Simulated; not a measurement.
# Br8Pa2, a composed functional: a self-consistent calculation at fixed positions

Program: an electronic-structure code (development build), plane waves with its own PAW datasets. The cell is a known structure type with other elements put in, at an estimated volume. It was generated, and needn't be a real material.

## Input

Lengths are in Å, energies in eV and positions fractional. Keys for the starting density, mixing and convergence are left out.

```yaml
crystal:
  lattice:
    - [-4.339103, 4.339103, 3.874995]
    - [4.339103, -4.339103, 3.874995]
    - [4.339103, 4.339103, -3.874995]
  atoms:
    - { symbol: Br, position: [0.352, 0.795, 0.557] }
    - { symbol: Br, position: [0.795, 0.738, 0.443] }
    - { symbol: Br, position: [0.738, 0.795, 0.943] }
    - { symbol: Br, position: [0.795, 0.352, 0.057] }
    - { symbol: Br, position: [0.648, 0.205, 0.443] }
    - { symbol: Br, position: [0.205, 0.648, 0.943] }
    - { symbol: Br, position: [0.262, 0.205, 0.057] }
    - { symbol: Br, position: [0.205, 0.262, 0.557] }
    - { symbol: Pa, position: [0.125, 0.875, 0.25] }
    - { symbol: Pa, position: [0.875, 0.125, 0.75] }
kpoints:
  mp_grid: { grid: [2, 2, 2], shift: [0, 0, 0] }
magnetization:
  spin_polarized: false
scf:
  occupations: { method: cold, width: 0.0151 }
hamiltonian:
  pseudopotentials: { kind: paw }
  xc: { exchange: pbe, correlation: pbe, exx: { coeff: 0.12 } }
basis:
  ecutwfc: 420
```

## Result

The hybrid ran on the mesh above. Its free energy and density were then corrected to a 3×3×3 mesh, by adding the change that a PBE run showed between the two meshes.

- Free energy: -49578.5284 eV per cell, -4957.8528 eV per atom (its zero depends on the PAW datasets)
- Valence electrons: 82
- k-points at the start of the run: 4
- Spin: not polarised

Electrons near each atom are the smooth valence density's integral over a sphere (radii in Å: Br 1.40, Pa 1.40). The spheres may overlap, only waves up to 11 Å⁻¹ are summed, and the values aren't ionic charges.

| Atom | Electrons |
|---|---|
| Br 1 | 6.17 |
| Br 2 | 6.17 |
| Br 3 | 6.17 |
| Br 4 | 6.17 |
| Br 5 | 6.17 |
| Br 6 | 6.17 |
| Br 7 | 6.17 |
| Br 8 | 6.17 |
| Pa 9 | 9.66 |
| Pa 10 | 9.66 |

Long-wave Fourier components of the smooth valence density, as its integral over the cell times exp(-iG·r), in electrons:

| h k l | d, Å | Re | Im |
|---|---|---|---|
| 0 1 0 | 5.780 | 12.0 | 0.00 |
| 0 1 -1 | 5.780 | -12.0 | 0.00 |
| 1 0 0 | 5.780 | 12.0 | 0.00 |
| 1 0 -1 | 5.780 | 12.0 | 0.00 |
| 1 -1 1 | 4.339 | -19.3 | 0.00 |
| 1 -1 -1 | 4.339 | 19.3 | 0.00 |
| 1 0 -2 | 3.470 | -0.37 | 0.00 |
| 1 -2 0 | 3.470 | -0.37 | 0.00 |
| 1 -2 1 | 3.470 | -0.37 | 0.00 |
| 2 -1 0 | 3.470 | -0.37 | 0.00 |
| 2 -1 -1 | 3.470 | 0.37 | 0.00 |
| 0 1 1 | 3.470 | 0.37 | 0.00 |
| 0 1 -2 | 3.470 | -0.37 | 0.00 |
| 1 0 1 | 3.470 | -0.37 | 0.00 |

This state isn't known to be the ground state.
